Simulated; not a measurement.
# Cu4Sc4O8, PBE +U: a self-consistent calculation at fixed positions

Program: an electronic-structure code (development build), plane waves with its own PAW datasets. The cell matches entry 4000159 of the Crystallography Open Database, at 1.044 times its volume per atom.

## Input

Lengths are in Å, energies in eV and positions fractional. Keys for the starting density, mixing and convergence are left out.

```yaml
crystal:
  lattice:
    - [3.26257109, 0.0, 11.57074631]
    - [-1.63128554, 2.82546528, 0.0]
    - [3.26257109, 0.0, -11.57074631]
  atoms:
    - { symbol: Cu, position: [0.29165, 0.6667, 0.04165] }
    - { symbol: Cu, position: [0.79165, 0.6667, 0.54165] }
    - { symbol: Cu, position: [0.2083, 0.3333, 0.4583] }
    - { symbol: Cu, position: [0.7083, 0.3333, 0.9583] }
    - { symbol: Sc, position: [0.0, 0.0, 0.0] }
    - { symbol: Sc, position: [0.5, 0.0, 0.5] }
    - { symbol: Sc, position: [0.25, 0.0, 0.75] }
    - { symbol: Sc, position: [0.75, 0.0, 0.25] }
    - { symbol: O, position: [0.211375, 0.6667, 0.121925] }
    - { symbol: O, position: [0.711375, 0.6667, 0.621925] }
    - { symbol: O, position: [0.128025, 0.3333, 0.538575] }
    - { symbol: O, position: [0.628025, 0.3333, 0.038575] }
    - { symbol: O, position: [0.371925, 0.6667, 0.961375] }
    - { symbol: O, position: [0.871925, 0.6667, 0.461375] }
    - { symbol: O, position: [0.288625, 0.3334, 0.378075] }
    - { symbol: O, position: [0.788625, 0.3334, 0.878075] }
kpoints:
  mp_grid: { grid: [4, 6, 4], shift: [0.5, 0.0, 0.5] }
magnetization:
  spin_polarized: true
scf:
  occupations: { method: fermi_dirac }
hamiltonian:
  pseudopotentials: { kind: paw }
  xc: pbe
  hubbard:
    projectors: all-electron-ortho-atomic
    sites: [{ species: Cu, l: d, u_eff: 6.26 }]
basis:
  ecutwfc: 420
```

## Result

- Free energy: -39598.3664 eV per cell, -2474.8979 eV per atom (its zero depends on the PAW datasets)
- Energy extrapolated to zero smearing: -39598.3664 eV per cell
- Valence electrons: 168
- k-points at the start of the run: 48
- Spin: collinear, with every site's spin moment under 0.01 μB

Electrons near each atom are the smooth valence density's integral over a sphere (radii in Å: Cu 1.40, Sc 1.40, O 0.95). The spheres may overlap, only waves up to 11 Å⁻¹ are summed, and the values aren't ionic charges.

| Atom | Electrons |
|---|---|
| Cu 1 | 18.91 |
| Cu 2 | 18.91 |
| Cu 3 | 18.91 |
| Cu 4 | 18.91 |
| Sc 5 | 9.85 |
| Sc 6 | 9.85 |
| Sc 7 | 9.85 |
| Sc 8 | 9.85 |
| O 9 | 5.73 |
| O 10 | 5.73 |
| O 11 | 5.74 |
| O 12 | 5.74 |
| O 13 | 5.74 |
| O 14 | 5.74 |
| O 15 | 5.73 |
| O 16 | 5.73 |

Long-wave Fourier components of the smooth valence density, as its integral over the cell times exp(-iG·r), in electrons:

| h k l | d, Å | Re | Im |
|---|---|---|---|
| 2 0 -2 | 5.785 | -14.2 | 0.00 |
| 4 0 -4 | 2.893 | 60.0 | 0.00 |
| 1 0 1 | 2.825 | -21.9 | -0.01 |
| 1 -1 1 | 2.825 | -21.9 | -0.01 |
| 0 1 0 | 2.825 | -21.9 | 0.00 |
| 0 0 2 | 2.745 | 64.0 | 0.02 |
| 2 0 0 | 2.745 | -64.0 | -0.02 |
| 0 1 -2 | 2.745 | -64.0 | 0.02 |
| 2 -1 0 | 2.745 | 64.0 | 0.02 |
| 1 1 -1 | 2.745 | 64.0 | 0.00 |
| 1 -1 -1 | 2.745 | -64.0 | 0.00 |
| 1 0 -3 | 2.539 | 41.5 | 0.00 |
| 3 0 -1 | 2.539 | 41.5 | 0.01 |
| 1 1 -3 | 2.539 | 41.5 | -0.01 |

This state isn't known to be the ground state.
